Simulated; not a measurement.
# Pb4As2O6Br4, r2SCAN: a self-consistent calculation at fixed positions

Program: an electronic-structure code (development build), plane waves with its own PAW datasets. The cell is a known structure type with other elements put in, then strained and with its atoms displaced. It was generated, and needn't be a real material.

## Input

Lengths are in Å, energies in eV and positions fractional. Keys for the starting density, mixing and convergence are left out.

```yaml
crystal:
  lattice:
    - [6.530668, 0.051987, -0.027173]
    - [0.044809, 5.811089, 0.042542]
    - [-0.153408, 0.070642, 9.549682]
  atoms:
    - { symbol: Pb, position: [0.290929, 0.250139, 0.436899] }
    - { symbol: Pb, position: [0.707663, 0.750692, 0.564521] }
    - { symbol: Pb, position: [0.545625, 0.237192, 0.838987] }
    - { symbol: Pb, position: [0.453815, 0.740537, 0.168007] }
    - { symbol: As, position: [0.784457, 0.257066, 0.315631] }
    - { symbol: As, position: [0.248239, 0.748408, 0.681971] }
    - { symbol: O, position: [0.728687, 0.234561, 0.130033] }
    - { symbol: O, position: [0.264369, 0.757657, 0.87682] }
    - { symbol: O, position: [0.598967, 0.017424, 0.357567] }
    - { symbol: O, position: [0.397415, 0.492558, 0.647394] }
    - { symbol: O, position: [0.397939, 0.998843, 0.647497] }
    - { symbol: O, position: [0.600218, 0.47874, 0.350649] }
    - { symbol: Br, position: [0.257416, 0.24083, 0.098151] }
    - { symbol: Br, position: [0.788923, 0.76531, 0.901193] }
    - { symbol: Br, position: [0.899162, 0.261457, 0.660125] }
    - { symbol: Br, position: [0.11231, 0.763915, 0.342832] }
kpoints:
  mp_grid: { grid: [3, 3, 2], shift: [0.5, 0.5, 0.5] }
magnetization:
  spin_polarized: false
scf:
  occupations: { method: fermi_dirac }
  lower_state_search: "off"
hamiltonian:
  pseudopotentials: { kind: paw }
  xc: r2scan
basis:
  ecutwfc: 500
```

## Result

- Free energy: -71995.6587 eV per cell, -4499.7287 eV per atom (its zero depends on the PAW datasets)
- Energy extrapolated to zero smearing: -71995.5104 eV per cell
- Valence electrons: 150
- k-points at the start of the run: 9
- Spin: not polarised

Electrons near each atom are the smooth valence density's integral over a sphere (radii in Å: Pb 1.40, As 1.40, O 0.95, Br 1.40). The spheres may overlap, only waves up to 11 Å⁻¹ are summed, and the values aren't ionic charges.

| Atom | Electrons |
|---|---|
| Pb 1 | 11.77 |
| Pb 2 | 11.75 |
| Pb 3 | 11.73 |
| Pb 4 | 11.74 |
| As 5 | 14.85 |
| As 6 | 14.92 |
| O 7 | 5.54 |
| O 8 | 5.50 |
| O 9 | 5.63 |
| O 10 | 5.68 |
| O 11 | 5.69 |
| O 12 | 5.71 |
| Br 13 | 6.01 |
| Br 14 | 5.98 |
| Br 15 | 6.09 |
| Br 16 | 6.10 |

Long-wave Fourier components of the smooth valence density, as its integral over the cell times exp(-iG·r), in electrons:

| h k l | d, Å | Re | Im |
|---|---|---|---|
| 0 0 1 | 9.548 | -24.4 | -0.29 |
| 1 0 0 | 6.529 | -34.9 | -1.02 |
| 0 1 0 | 5.810 | 1.37 | -1.62 |
| 1 0 -1 | 5.441 | -16.5 | 1.16 |
| 1 0 1 | 5.339 | 15.7 | -0.39 |
| 0 1 1 | 4.997 | -17.6 | 1.55 |
| 0 1 -1 | 4.931 | 20.3 | -0.49 |
| 0 0 2 | 4.774 | -18.6 | 0.25 |
| 1 1 0 | 4.375 | 17.4 | 0.03 |
| 1 -1 0 | 4.306 | -18.0 | 0.00 |
| 1 1 -1 | 3.981 | 17.2 | 4.81 |
| 1 1 1 | 3.974 | -2.53 | 0.24 |
| 1 -1 -1 | 3.962 | -15.8 | -0.54 |
| 1 0 -2 | 3.892 | 18.4 | -2.81 |

This state isn't known to be the ground state.
